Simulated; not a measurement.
# NaInO2, r2SCAN: a self-consistent calculation at fixed positions

Program: an electronic-structure code (development build), plane waves with its own PAW datasets. The cell is a known structure type with other elements put in, at an estimated volume, with no exact symmetry. It was generated, and needn't be a real material.

## Input

Lengths are in Å, energies in eV and positions fractional. Keys for the starting density, mixing and convergence are left out.

```yaml
crystal:
  lattice:
    - [1.4763466, 2.57998656, -0.01444387]
    - [-1.59563825, 2.64885997, -0.00635113]
    - [0.02482834, -1.76510766, 5.5423748]
  atoms:
    - { symbol: Na, position: [0.999426, 0.985758, 0.99578] }
    - { symbol: In, position: [0.506872, 0.503289, 0.49932] }
    - { symbol: O, position: [0.213912, 0.232776, 0.685006] }
    - { symbol: O, position: [0.787382, 0.743481, 0.319507] }
kpoints:
  mp_grid: { grid: [7, 7, 3], shift: [0.5, 0.0, 0.5] }
magnetization:
  spin_polarized: false
scf:
  occupations: { method: methfessel_paxton, width: 0.0131 }
  lower_state_search: "off"
hamiltonian:
  pseudopotentials: { kind: paw }
  xc: r2scan
basis:
  ecutwfc: 500
```

## Result

- Free energy: -8238.3504 eV per cell, -2059.5876 eV per atom (its zero depends on the PAW datasets)
- Energy extrapolated to zero smearing: -8238.3504 eV per cell
- Valence electrons: 34
- k-points at the start of the run: 74
- Spin: not polarised

Electrons near each atom are the smooth valence density's integral over a sphere (radii in Å: Na 1.40, In 1.40, O 0.95). The spheres may overlap, only waves up to 11 Å⁻¹ are summed, and the values aren't ionic charges.

| Atom | Electrons |
|---|---|
| Na 1 | 8.39 |
| In 2 | 12.50 |
| O 3 | 5.88 |
| O 4 | 5.89 |

Long-wave Fourier components of the smooth valence density, as the integral over the cell of the density times exp(-iG·r), in electrons:

| h k l | d, Å | Re | Im |
|---|---|---|---|
| 0 0 1 | 5.535 | -7.35 | 0.24 |
| 0 0 2 | 2.768 | 7.64 | 0.57 |
| 0 1 0 | 2.666 | -0.22 | 0.72 |
| 1 1 -1 | 2.584 | 0.94 | 0.96 |
| 0 1 -1 | 2.568 | 5.21 | -0.44 |
| 1 0 0 | 2.561 | 1.55 | 0.30 |
| 1 1 0 | 2.486 | 4.78 | -0.37 |
| 1 0 -1 | 2.484 | 4.66 | -0.52 |
| 0 1 1 | 2.264 | 18.0 | 0.97 |
| 1 1 -2 | 2.219 | 17.2 | 0.42 |
| 1 0 1 | 2.192 | 16.8 | -0.15 |
| 0 1 -2 | 2.095 | 5.02 | 0.84 |
| 1 0 -2 | 2.054 | 4.04 | 0.08 |
| 1 1 1 | 2.045 | 4.36 | 1.18 |

This state isn't known to be the ground state.
